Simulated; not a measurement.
# In4Sr2As4, PBE: a self-consistent calculation at fixed positions

Program: an electronic-structure code (development build), plane waves with its own PAW datasets. The cell matches entry 7707646 of the Crystallography Open Database, at 1.036 times its volume per atom.

## Input

Lengths are in Å, energies in eV and positions fractional. Keys for the starting density, mixing and convergence are left out.

```yaml
crystal:
  lattice:
    - [2.136454, 3.700445, 0.0]
    - [-2.136454, 3.700445, 0.0]
    - [0.0, 0.0, 18.327502]
  atoms:
    - { symbol: In, position: [0.33333, 0.33334, 0.1736] }
    - { symbol: In, position: [0.66667, 0.66666, 0.6736] }
    - { symbol: In, position: [0.33333, 0.33334, 0.3264] }
    - { symbol: In, position: [0.66667, 0.66666, 0.8264] }
    - { symbol: Sr, position: [0.0, 0.0, 0.0] }
    - { symbol: Sr, position: [0.0, 0.0, 0.5] }
    - { symbol: As, position: [0.33333, 0.33334, 0.60916] }
    - { symbol: As, position: [0.66667, 0.66666, 0.10916] }
    - { symbol: As, position: [0.33333, 0.33334, 0.89084] }
    - { symbol: As, position: [0.66667, 0.66666, 0.39084] }
kpoints:
  mp_grid: { grid: [5, 5, 1], shift: [0.0, 0.0, 0.0] }
magnetization:
  spin_polarized: false
scf:
  occupations: { method: fermi_dirac }
  lower_state_search: "off"
hamiltonian:
  pseudopotentials: { kind: paw }
  xc: pbe
basis:
  ecutwfc: 420
```

## Result

- Free energy: -48910.5041 eV per cell, -4891.0504 eV per atom (its zero depends on the PAW datasets)
- Energy extrapolated to zero smearing: -48910.5003 eV per cell
- Valence electrons: 132
- k-points at the start of the run: 5
- Spin: not polarised

Electrons near each atom are the smooth valence density's integral over a sphere (radii in Å: In 1.40, Sr 1.40, As 1.40). The spheres may overlap, only waves up to 11 Å⁻¹ are summed, and the values aren't ionic charges.

| Atom | Electrons |
|---|---|
| In 1 | 11.45 |
| In 2 | 11.45 |
| In 3 | 11.45 |
| In 4 | 11.45 |
| Sr 5 | 8.04 |
| Sr 6 | 8.04 |
| As 7 | 14.12 |
| As 8 | 14.12 |
| As 9 | 14.12 |
| As 10 | 14.12 |

Long-wave Fourier components of the smooth valence density, as its integral over the cell times exp(-iG·r), in electrons:

| h k l | d, Å | Re | Im |
|---|---|---|---|
| 0 0 2 | 9.164 | 1.42 | 0.00 |
| 0 0 4 | 4.582 | -46.0 | 0.00 |
| 0 1 0 | 3.700 | -29.3 | 0.00 |
| 1 0 0 | 3.700 | -29.3 | 0.00 |
| 1 1 0 | 3.700 | -29.3 | 0.00 |
| 0 1 1 | 3.627 | -2.01 | 0.00 |
| 0 1 -1 | 3.627 | 2.01 | 0.00 |
| 1 0 1 | 3.627 | -2.01 | 0.00 |
| 1 0 -1 | 3.627 | 2.01 | 0.00 |
| 1 1 1 | 3.627 | 2.01 | 0.00 |
| 1 1 -1 | 3.627 | -2.01 | 0.00 |
| 0 1 2 | 3.431 | 16.0 | 0.00 |
| 0 1 -2 | 3.431 | 16.0 | 0.00 |
| 1 0 2 | 3.431 | 16.0 | 0.00 |

This state isn't known to be the ground state.
